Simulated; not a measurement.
# ScTe, r2SCAN0: a self-consistent calculation at fixed positions

Program: an electronic-structure code (development build), plane waves with its own PAW datasets. The cell is a known structure type with other elements put in, at an estimated volume. It was generated, and needn't be a real material.

## Input

Lengths are in Å, energies in eV and positions fractional. Keys for the starting density, mixing and convergence are left out.

```yaml
crystal:
  lattice:
    - [0.0, 3.038914, 3.038914]
    - [3.038914, 0.0, 3.038914]
    - [3.038914, 3.038914, 0.0]
  atoms:
    - { symbol: Sc, position: [0.5, 0.5, 0.5] }
    - { symbol: Te, position: [0.0, 0.0, 0.0] }
kpoints:
  mp_grid: { grid: [3, 3, 3], shift: [0, 0, 0] }
magnetization:
  spin_polarized: false
scf:
  occupations: { method: fermi_dirac }
hamiltonian:
  pseudopotentials: { kind: paw }
  xc: r2scan0
basis:
  ecutwfc: 500
```

## Result

The hybrid ran on the mesh above. Its free energy and density were then corrected to a 5×5×5 mesh, by adding the change that an r2SCAN run showed between the two meshes.

- Free energy: -9137.0293 eV per cell, -4568.5147 eV per atom (its zero depends on the PAW datasets)
- Valence electrons: 27
- k-points at the start of the run: 4
- Spin: not polarised

Electrons near each atom are the smooth valence density's integral over a sphere (radii in Å: Sc 1.40, Te 1.40). The spheres may overlap, only waves up to 11 Å⁻¹ are summed, and the values aren't ionic charges.

| Atom | Electrons |
|---|---|
| Sc 1 | 9.29 |
| Te 2 | 14.25 |

Long-wave Fourier components of the smooth valence density, as the integral over the cell of the density times exp(-iG·r), in electrons:

| h k l | d, Å | Re | Im |
|---|---|---|---|
| 0 1 0 | 3.509 | 3.67 | 0.00 |
| 1 0 0 | 3.509 | 3.67 | 0.00 |
| 1 1 1 | 3.509 | 3.67 | 0.00 |
| 0 0 1 | 3.509 | 3.67 | 0.00 |
| 0 1 1 | 3.039 | 15.8 | 0.00 |
| 1 0 1 | 3.039 | 15.8 | 0.00 |
| 1 1 0 | 3.039 | 15.8 | 0.00 |
| 0 1 -1 | 2.149 | 11.0 | 0.00 |
| 1 0 -1 | 2.149 | 11.0 | 0.00 |
| 1 1 2 | 2.149 | 11.0 | 0.00 |
| 1 2 1 | 2.149 | 11.0 | 0.00 |
| 1 -1 0 | 2.149 | 11.0 | 0.00 |
| 2 1 1 | 2.149 | 11.0 | 0.00 |
| 0 2 1 | 1.833 | 1.63 | 0.00 |

This state isn't known to be the ground state.
